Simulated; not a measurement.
# O12Co4Te8Cl4, PBE: a self-consistent calculation at fixed positions

Program: an electronic-structure code (development build), plane waves with its own PAW datasets. The cell is a slab in vacuum. It was generated, and needn't be a real material.

## Input

Lengths are in Å, energies in eV and positions fractional. Keys for the starting density, mixing and convergence are left out.

```yaml
crystal:
  lattice:
    - [3.752546, 0.0, 0.0]
    - [-0.615818, 14.99656, 0.0]
    - [0.0, 0.0, 22.85666281]
  atoms:
    - { symbol: O, position: [0.242037, 0.064147, 0.46023888] }
    - { symbol: O, position: [0.200196, 0.059944, 0.62233919] }
    - { symbol: O, position: [0.767174, 0.919227, 0.37659564] }
    - { symbol: O, position: [0.780357, 0.927752, 0.54193846] }
    - { symbol: Co, position: [0.218211, 0.205848, 0.46026205] }
    - { symbol: Co, position: [0.255869, 0.201878, 0.62617552] }
    - { symbol: Co, position: [0.764396, 0.789031, 0.37398998] }
    - { symbol: Co, position: [0.71868, 0.789486, 0.54187094] }
    - { symbol: Te, position: [0.740135, 0.349883, 0.37549935] }
    - { symbol: Te, position: [0.745951, 0.337276, 0.54304137] }
    - { symbol: Te, position: [0.243768, 0.651974, 0.45781659] }
    - { symbol: Te, position: [0.232974, 0.648233, 0.62811719] }
    - { symbol: Te, position: [0.737854, 0.091555, 0.37409855] }
    - { symbol: Te, position: [0.741008, 0.092704, 0.5430129] }
    - { symbol: Te, position: [0.226349, 0.892744, 0.46273067] }
    - { symbol: Te, position: [0.206277, 0.889036, 0.62535596] }
    - { symbol: Cl, position: [0.22585, 0.421952, 0.46208588] }
    - { symbol: Cl, position: [0.231964, 0.415832, 0.62448277] }
    - { symbol: Cl, position: [0.760397, 0.577859, 0.37483867] }
    - { symbol: Cl, position: [0.713183, 0.576276, 0.54601378] }
    - { symbol: O, position: [0.747622, 0.225136, 0.46577325] }
    - { symbol: O, position: [0.748731, 0.216654, 0.62715993] }
    - { symbol: O, position: [0.238494, 0.222013, 0.37188281] }
    - { symbol: O, position: [0.256375, 0.230077, 0.54236943] }
    - { symbol: O, position: [0.222889, 0.768778, 0.37582903] }
    - { symbol: O, position: [0.260152, 0.76301, 0.54249587] }
    - { symbol: O, position: [0.756779, 0.763789, 0.45488126] }
    - { symbol: O, position: [0.698597, 0.755967, 0.6240432] }
kpoints:
  mp_grid: { grid: [5, 2, 1], shift: [0.5, 0.5, 0.0] }
magnetization:
  spin_polarized: false
scf:
  occupations: { method: methfessel_paxton, width: 0.0487 }
  lower_state_search: "off"
hamiltonian:
  pseudopotentials: { kind: paw }
  xc: pbe
efield:
  axis: 3
  dipole_correction: true
  amplitude: 0.014
basis:
  ecutwfc: 420
```

## Result

- Free energy: -87441.5347 eV per cell, -3122.9120 eV per atom (its zero depends on the PAW datasets)
- Energy extrapolated to zero smearing: -87441.5335 eV per cell
- Valence electrons: 296
- k-points at the start of the run: 5
- Spin: not polarised

Electrons near each atom are the smooth valence density's integral over a sphere (radii in Å: O 0.95, Co 1.39, Te 1.40, Cl 1.28). The spheres may overlap, only waves up to 11 Å⁻¹ are summed, and the values aren't ionic charges.

| Atom | Electrons |
|---|---|
| O 1 | 5.40 |
| O 2 | 5.38 |
| O 3 | 5.40 |
| O 4 | 5.44 |
| Co 5 | 17.28 |
| Co 6 | 16.89 |
| Co 7 | 17.24 |
| Co 8 | 17.40 |
| Te 9 | 13.74 |
| Te 10 | 13.67 |
| Te 11 | 13.66 |
| Te 12 | 13.77 |
| Te 13 | 13.69 |
| Te 14 | 13.63 |
| Te 15 | 13.65 |
| Te 16 | 13.74 |
| Cl 17 | 6.13 |
| Cl 18 | 6.10 |
| Cl 19 | 6.09 |
| Cl 20 | 6.14 |
| O 21 | 5.59 |
| O 22 | 5.55 |
| O 23 | 5.38 |
| O 24 | 5.58 |
| O 25 | 5.58 |
| O 26 | 5.61 |
| O 27 | 5.57 |
| O 28 | 5.46 |

Long-wave Fourier components of the smooth valence density, as its integral over the cell times exp(-iG·r), in electrons:

| h k l | d, Å | Re | Im |
|---|---|---|---|
| 0 0 1 | 22.857 | -245 | 1.60 |
| 0 1 0 | 14.997 | 35.8 | 3.28 |
| 0 1 1 | 12.539 | -29.2 | -2.26 |
| 0 1 -1 | 12.539 | -31.0 | -2.65 |
| 0 0 2 | 11.428 | 123 | -2.55 |
| 0 1 2 | 9.090 | 14.2 | -0.28 |
| 0 1 -2 | 9.090 | 18.0 | 1.21 |
| 0 0 3 | 7.619 | 0.69 | 2.62 |
| 0 2 0 | 7.498 | -73.2 | -3.50 |
| 0 2 1 | 7.125 | 68.7 | 1.35 |
| 0 2 -1 | 7.125 | 53.3 | 3.55 |
| 0 1 3 | 6.793 | 0.54 | 3.15 |
| 0 1 -3 | 6.793 | -3.30 | 0.10 |
| 0 2 2 | 6.269 | -40.2 | 1.31 |

This state isn't known to be the ground state.
